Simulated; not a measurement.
# Sc4O8Cu4, PBE +U: a self-consistent calculation at fixed positions

Program: an electronic-structure code (development build), plane waves with its own PAW datasets. The cell matches entry 1531592 of the Crystallography Open Database, at 1.026 times its volume per atom.

## Input

Lengths are in Å, energies in eV and positions fractional. Keys for the starting density, mixing and convergence are left out.

```yaml
crystal:
  lattice:
    - [3.2637713, 0.0, 11.46318366]
    - [-1.63188565, 2.82650763, 0.0]
    - [3.2637713, 0.0, -11.46318366]
  atoms:
    - { symbol: Sc, position: [0.0, 0.0, 0.0] }
    - { symbol: Sc, position: [0.5, 0.0, 0.5] }
    - { symbol: Sc, position: [0.25, 0.0, 0.75] }
    - { symbol: Sc, position: [0.75, 0.0, 0.25] }
    - { symbol: O, position: [0.21135, 0.6667, 0.12195] }
    - { symbol: O, position: [0.71135, 0.6667, 0.62195] }
    - { symbol: O, position: [0.128, 0.3333, 0.5386] }
    - { symbol: O, position: [0.628, 0.3333, 0.0386] }
    - { symbol: O, position: [0.37195, 0.6667, 0.96135] }
    - { symbol: O, position: [0.87195, 0.6667, 0.46135] }
    - { symbol: O, position: [0.28865, 0.3334, 0.37805] }
    - { symbol: O, position: [0.78865, 0.3334, 0.87805] }
    - { symbol: Cu, position: [0.29165, 0.6667, 0.04165] }
    - { symbol: Cu, position: [0.79165, 0.6667, 0.54165] }
    - { symbol: Cu, position: [0.2083, 0.3333, 0.4583] }
    - { symbol: Cu, position: [0.7083, 0.3333, 0.9583] }
kpoints:
  mp_grid: { grid: [4, 6, 4], shift: [0.5, 0.0, 0.5] }
magnetization:
  spin_polarized: true
scf:
  occupations: { method: fermi_dirac }
hamiltonian:
  pseudopotentials: { kind: paw }
  xc: pbe
  hubbard:
    projectors: all-electron-ortho-atomic
    sites: [{ species: Cu, l: d, u_eff: 4.26 }]
basis:
  ecutwfc: 420
```

## Result

- Free energy: -39599.2283 eV per cell, -2474.9518 eV per atom (its zero depends on the PAW datasets)
- Energy extrapolated to zero smearing: -39599.2283 eV per cell
- Valence electrons: 168
- k-points at the start of the run: 48
- Spin: collinear, with every site's spin moment under 0.01 μB

Electrons near each atom are the smooth valence density's integral over a sphere (radii in Å: Sc 1.40, O 0.95, Cu 1.40). The spheres may overlap, only waves up to 11 Å⁻¹ are summed, and the values aren't ionic charges.

| Atom | Electrons |
|---|---|
| Sc 1 | 9.85 |
| Sc 2 | 9.85 |
| Sc 3 | 9.85 |
| Sc 4 | 9.85 |
| O 5 | 5.75 |
| O 6 | 5.75 |
| O 7 | 5.75 |
| O 8 | 5.75 |
| O 9 | 5.75 |
| O 10 | 5.75 |
| O 11 | 5.75 |
| O 12 | 5.75 |
| Cu 13 | 18.94 |
| Cu 14 | 18.94 |
| Cu 15 | 18.94 |
| Cu 16 | 18.94 |

Long-wave Fourier components of the smooth valence density, as its integral over the cell times exp(-iG·r), in electrons:

| h k l | d, Å | Re | Im |
|---|---|---|---|
| 2 0 -2 | 5.732 | -14.2 | 0.00 |
| 4 0 -4 | 2.866 | 59.7 | 0.00 |
| 1 0 1 | 2.826 | -21.9 | -0.01 |
| 1 -1 1 | 2.826 | -21.9 | -0.01 |
| 0 1 0 | 2.826 | -21.9 | 0.00 |
| 0 0 2 | 2.744 | 63.9 | 0.02 |
| 0 1 -2 | 2.744 | -63.9 | 0.02 |
| 2 0 0 | 2.744 | -63.9 | -0.02 |
| 2 -1 0 | 2.744 | 63.9 | 0.02 |
| 1 1 -1 | 2.744 | 63.9 | 0.00 |
| 1 -1 -1 | 2.744 | -63.9 | 0.00 |
| 1 1 -3 | 2.535 | 41.4 | -0.01 |
| 1 0 -3 | 2.535 | 41.4 | 0.00 |
| 3 0 -1 | 2.535 | 41.4 | 0.01 |

This state isn't known to be the ground state.
